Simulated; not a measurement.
# PtGeHf, a composed functional: a self-consistent calculation at fixed positions

Program: an electronic-structure code (development build), plane waves with its own PAW datasets. The cell is a known structure type with other elements put in, then strained and with its atoms displaced. It was generated, and needn't be a real material.

## Input

Lengths are in Å, energies in eV and positions fractional. Keys for the starting density, mixing and convergence are left out.

```yaml
crystal:
  lattice:
    - [0.006174, 2.971762, 3.020102]
    - [2.940834, 0.01978, 3.006496]
    - [2.948069, 2.965392, 0.012545]
  atoms:
    - { symbol: Pt, position: [0.520422, 0.478471, 0.516182] }
    - { symbol: Ge, position: [0.963619, 0.02315, 0.994017] }
    - { symbol: Hf, position: [0.218344, 0.259601, 0.253637] }
kpoints:
  mp_grid: { grid: [5, 5, 5], shift: [0.5, 0.0, 0.5] }
magnetization:
  spin_polarized: false
scf:
  occupations: { method: methfessel_paxton, width: 0.2528 }
  lower_state_search: "off"
hamiltonian:
  pseudopotentials: { kind: paw }
  xc: { exchange: r2scan, correlation: pbe }
basis:
  ecutwfc: 500
```

## Result

- Free energy: -32568.2837 eV per cell, -10856.0946 eV per atom (its zero depends on the PAW datasets)
- Energy extrapolated to zero smearing: -32568.2819 eV per cell
- Valence electrons: 58
- k-points at the start of the run: 63
- Spin: not polarised

Electrons near each atom are the smooth valence density's integral over a sphere (radii in Å: Pt 1.40, Ge 1.40, Hf 1.40). The spheres may overlap, only waves up to 11 Å⁻¹ are summed, and the values aren't ionic charges.

| Atom | Electrons |
|---|---|
| Pt 1 | 17.37 |
| Ge 2 | 13.43 |
| Hf 3 | 24.68 |

Long-wave Fourier components of the smooth valence density, as the integral over the cell of the density times exp(-iG·r), in electrons:

| h k l | d, Å | Re | Im |
|---|---|---|---|
| 1 1 1 | 3.443 | -3.96 | 21.2 |
| 1 0 0 | 3.433 | 1.81 | -14.6 |
| 0 0 1 | 3.424 | -2.12 | -17.2 |
| 0 1 0 | 3.412 | -2.85 | -21.9 |
| 1 1 0 | 3.007 | 3.29 | -1.55 |
| 1 0 1 | 2.959 | 2.72 | -3.00 |
| 0 1 1 | 2.941 | 3.07 | 0.77 |
| 2 1 1 | 2.118 | 26.3 | 5.05 |
| 1 0 -1 | 2.103 | 26.9 | 4.06 |
| 1 2 1 | 2.102 | 27.4 | 0.81 |
| 0 1 -1 | 2.100 | 27.0 | -0.23 |
| 1 1 2 | 2.091 | 27.0 | 1.03 |
| 1 -1 0 | 2.081 | 25.9 | 4.22 |
| 2 2 1 | 1.812 | 3.98 | -8.49 |

This state isn't known to be the ground state.
